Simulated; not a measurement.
# LuSi2Ru2, PBE: a self-consistent calculation at fixed positions

Program: an electronic-structure code (development build), plane waves with its own PAW datasets. The cell matches entry 1538190 of the Crystallography Open Database, at 1.009 times its volume per atom.

## Input

Lengths are in Å, energies in eV and positions fractional. Keys for the starting density, mixing and convergence are left out.

```yaml
crystal:
  lattice:
    - [0.0, 4.148526, 0.0]
    - [4.148526, 0.0, 0.0]
    - [2.074263, 2.074263, -4.723052]
  atoms:
    - { symbol: Lu, position: [0.0, 0.0, 0.0] }
    - { symbol: Si, position: [0.378, 0.378, 0.244] }
    - { symbol: Si, position: [0.622, 0.622, 0.756] }
    - { symbol: Ru, position: [0.75, 0.25, 0.5] }
    - { symbol: Ru, position: [0.25, 0.75, 0.5] }
kpoints:
  mp_grid: { grid: [5, 5, 4], shift: [0.0, 0.0, 0.0] }
magnetization:
  spin_polarized: false
scf:
  occupations: { method: fermi_dirac }
  lower_state_search: "off"
hamiltonian:
  pseudopotentials: { kind: paw }
  xc: pbe
basis:
  ecutwfc: 420
```

## Result

- Free energy: -27765.6386 eV per cell, -5553.1277 eV per atom (its zero depends on the PAW datasets)
- Energy extrapolated to zero smearing: -27765.5961 eV per cell
- Valence electrons: 65
- k-points at the start of the run: 33
- Spin: not polarised

Electrons near each atom are the smooth valence density's integral over a sphere (radii in Å: Lu 1.40, Si 1.40, Ru 1.40). The spheres may overlap, only waves up to 11 Å⁻¹ are summed, and the values aren't ionic charges.

| Atom | Electrons |
|---|---|
| Lu 1 | 22.82 |
| Si 2 | 4.03 |
| Si 3 | 4.03 |
| Ru 4 | 15.45 |
| Ru 5 | 15.45 |

Long-wave Fourier components of the smooth valence density, as its integral over the cell times exp(-iG·r), in electrons:

| h k l | d, Å | Re | Im |
|---|---|---|---|
| 0 0 1 | 4.723 | -4.80 | 0.00 |
| 0 1 0 | 3.798 | 16.7 | 0.00 |
| 0 1 1 | 3.798 | 16.7 | 0.00 |
| 1 0 0 | 3.798 | 16.7 | 0.00 |
| 1 0 1 | 3.798 | 16.7 | 0.00 |
| 1 1 1 | 2.933 | 0.02 | 0.00 |
| 1 -1 0 | 2.933 | 0.02 | 0.00 |
| 0 1 2 | 2.508 | 16.0 | 0.00 |
| 0 1 -1 | 2.508 | 16.0 | 0.00 |
| 1 0 2 | 2.508 | 16.0 | 0.00 |
| 1 0 -1 | 2.508 | 16.0 | 0.00 |
| 1 1 0 | 2.492 | 31.0 | 0.00 |
| 1 1 2 | 2.492 | 31.0 | 0.00 |
| 1 -1 1 | 2.492 | 31.0 | 0.00 |

This state isn't known to be the ground state.
